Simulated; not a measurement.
# Se8Mo4, r2SCAN: a self-consistent calculation at fixed positions

Program: an electronic-structure code (development build), plane waves with its own PAW datasets. The cell is a slab in vacuum. It was generated, and needn't be a real material.

## Input

Lengths are in Å, energies in eV and positions fractional. Keys for the starting density, mixing and convergence are left out.

```yaml
crystal:
  lattice:
    - [12.779483, 0.0, 0.0]
    - [-0.157226, -3.259685, 0.0]
    - [0.0, 0.0, 18.230727]
  atoms:
    - { symbol: Se, position: [0.615313, 0.721724, 0.130108] }
    - { symbol: Se, position: [0.592773, 0.289671, 0.289828] }
    - { symbol: Se, position: [0.119194, 0.761995, 0.025923] }
    - { symbol: Se, position: [0.096817, 0.27171, 0.190624] }
    - { symbol: Se, position: [0.870957, 0.749306, 0.132739] }
    - { symbol: Se, position: [0.841105, 0.296191, 0.290666] }
    - { symbol: Se, position: [0.370811, 0.712472, 0.025456] }
    - { symbol: Se, position: [0.357828, 0.261702, 0.189724] }
    - { symbol: Mo, position: [0.239834, 0.798002, 0.130745] }
    - { symbol: Mo, position: [0.226227, 0.294376, 0.28216] }
    - { symbol: Mo, position: [0.739772, 0.748497, 0.028382] }
    - { symbol: Mo, position: [0.723048, 0.316911, 0.188059] }
kpoints:
  mp_grid: { grid: [2, 6, 1], shift: [0.0, 0.5, 0.0] }
magnetization:
  spin_polarized: false
scf:
  occupations: { method: fermi_dirac }
  lower_state_search: "off"
hamiltonian:
  pseudopotentials: { kind: paw }
  xc: r2scan
basis:
  ecutwfc: 500
```

## Result

- Free energy: -63688.1266 eV per cell, -5307.3439 eV per atom (its zero depends on the PAW datasets)
- Energy extrapolated to zero smearing: -63687.9074 eV per cell
- Valence electrons: 184
- k-points at the start of the run: 6
- Spin: not polarised

Electrons near each atom are the smooth valence density's integral over a sphere (radii in Å: Se 1.40, Mo 1.40). The spheres may overlap, only waves up to 11 Å⁻¹ are summed, and the values aren't ionic charges.

| Atom | Electrons |
|---|---|
| Se 1 | 15.45 |
| Se 2 | 14.82 |
| Se 3 | 14.83 |
| Se 4 | 15.12 |
| Se 5 | 15.03 |
| Se 6 | 14.88 |
| Se 7 | 14.77 |
| Se 8 | 15.31 |
| Mo 9 | 12.73 |
| Mo 10 | 12.53 |
| Mo 11 | 12.36 |
| Mo 12 | 12.93 |

Long-wave Fourier components of the smooth valence density, as its integral over the cell times exp(-iG·r), in electrons:

| h k l | d, Å | Re | Im |
|---|---|---|---|
| 0 0 1 | 18.231 | 81.6 | -127 |
| 1 0 0 | 12.765 | -2.09 | 0.30 |
| 1 0 1 | 10.456 | 6.30 | -6.95 |
| 1 0 -1 | 10.456 | -5.20 | -10.3 |
| 0 0 2 | 9.115 | -32.4 | -67.6 |
| 1 0 2 | 7.418 | -3.45 | -11.4 |
| 1 0 -2 | 7.418 | 5.42 | -8.23 |
| 2 0 0 | 6.382 | -43.5 | -10.0 |
| 0 0 3 | 6.077 | -6.52 | 3.01 |
| 2 0 1 | 6.024 | -27.5 | 26.5 |
| 2 0 -1 | 6.024 | -11.8 | -32.8 |
| 1 0 3 | 5.487 | -1.95 | -0.85 |
| 1 0 -3 | 5.487 | -3.46 | 0.39 |
| 2 0 2 | 5.228 | 4.03 | 19.8 |

This state isn't known to be the ground state.
